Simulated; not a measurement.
# Zr2Be2Te8, a composed functional +U: a self-consistent calculation at fixed positions

Program: an electronic-structure code (development build), plane waves with its own PAW datasets. The cell is a known structure type with other elements put in, then strained and with its atoms displaced. It was generated, and needn't be a real material.

## Input

Lengths are in Å, energies in eV and positions fractional. Keys for the starting density, mixing and convergence are left out.

```yaml
crystal:
  lattice:
    - [6.597794, 0.170511, -0.00538]
    - [0.170511, 6.319407, -0.023207]
    - [-0.007038, -0.030356, 7.75613]
  atoms:
    - { symbol: Zr, position: [0.264642, 0.264285, 0.509453] }
    - { symbol: Zr, position: [0.74654, 0.738406, 0.512724] }
    - { symbol: Be, position: [0.262631, 0.217894, 0.974773] }
    - { symbol: Be, position: [0.722856, 0.742861, 0.970736] }
    - { symbol: Te, position: [0.607258, 0.13456, 0.304528] }
    - { symbol: Te, position: [0.404815, 0.625741, 0.272921] }
    - { symbol: Te, position: [0.937633, 0.391459, 0.275064] }
    - { symbol: Te, position: [0.101835, 0.919494, 0.295553] }
    - { symbol: Te, position: [0.586625, 0.400354, 0.720566] }
    - { symbol: Te, position: [0.361588, 0.898161, 0.695345] }
    - { symbol: Te, position: [0.895239, 0.109833, 0.732208] }
    - { symbol: Te, position: [0.127238, 0.622172, 0.671943] }
kpoints:
  mp_grid: { grid: [3, 3, 3], shift: [0.0, 0.0, 0.5] }
magnetization:
  spin_polarized: false
scf:
  occupations: { method: fermi_dirac, width: 0.0167 }
  lower_state_search: "off"
hamiltonian:
  pseudopotentials: { kind: paw }
  xc: { exchange: r2scan, correlation: pbe }
  hubbard:
    projectors: all-electron-ortho-atomic
    sites: [{ species: Te, l: p, u_eff: 6.57 }]
basis:
  ecutwfc: 500
```

## Result

- Free energy: -64500.5661 eV per cell, -5375.0472 eV per atom (its zero depends on the PAW datasets)
- Energy extrapolated to zero smearing: -64500.5644 eV per cell
- Valence electrons: 156
- k-points at the start of the run: 14
- Spin: not polarised

Electrons near each atom are the smooth valence density's integral over a sphere (radii in Å: Zr 1.40, Be 1.31, Te 1.40). The spheres may overlap, only waves up to 11 Å⁻¹ are summed, and the values aren't ionic charges.

| Atom | Electrons |
|---|---|
| Zr 1 | 9.96 |
| Zr 2 | 9.71 |
| Be 3 | 0.98 |
| Be 4 | 0.96 |
| Te 5 | 14.26 |
| Te 6 | 14.28 |
| Te 7 | 14.23 |
| Te 8 | 14.25 |
| Te 9 | 14.34 |
| Te 10 | 14.51 |
| Te 11 | 14.21 |
| Te 12 | 14.57 |

Eigenvalues of the Hubbard occupation matrices (for one spin):

- Te 5 5p: 0.56 0.81 0.90
- Te 6 5p: 0.56 0.83 0.89
- Te 7 5p: 0.52 0.82 0.88
- Te 8 5p: 0.48 0.82 0.91
- Te 9 5p: 0.56 0.82 0.90
- Te 10 5p: 0.54 0.82 0.89
- Te 11 5p: 0.48 0.84 0.91
- Te 12 5p: 0.54 0.80 0.91

Long-wave Fourier components of the smooth valence density, as its integral over the cell times exp(-iG·r), in electrons:

| h k l | d, Å | Re | Im |
|---|---|---|---|
| 0 0 1 | 7.756 | -47.1 | 0.79 |
| 1 0 0 | 6.591 | 0.01 | -7.11 |
| 0 1 0 | 6.313 | 0.01 | -1.60 |
| 1 0 -1 | 5.026 | -0.29 | 7.64 |
| 1 0 1 | 5.019 | 1.03 | 2.99 |
| 0 1 -1 | 4.914 | 1.90 | -4.00 |
| 0 1 1 | 4.878 | -1.72 | -1.98 |
| 1 1 0 | 4.684 | 23.6 | -1.41 |
| 1 -1 0 | 4.443 | -15.0 | 0.04 |
| 1 1 -1 | 4.021 | 9.40 | -8.67 |
| 1 1 1 | 3.998 | 3.96 | 0.36 |
| 0 0 2 | 3.878 | -60.3 | -4.74 |
| 1 -1 1 | 3.863 | 2.31 | 5.62 |
| 1 -1 -1 | 3.848 | -5.55 | 0.75 |

This state isn't known to be the ground state.
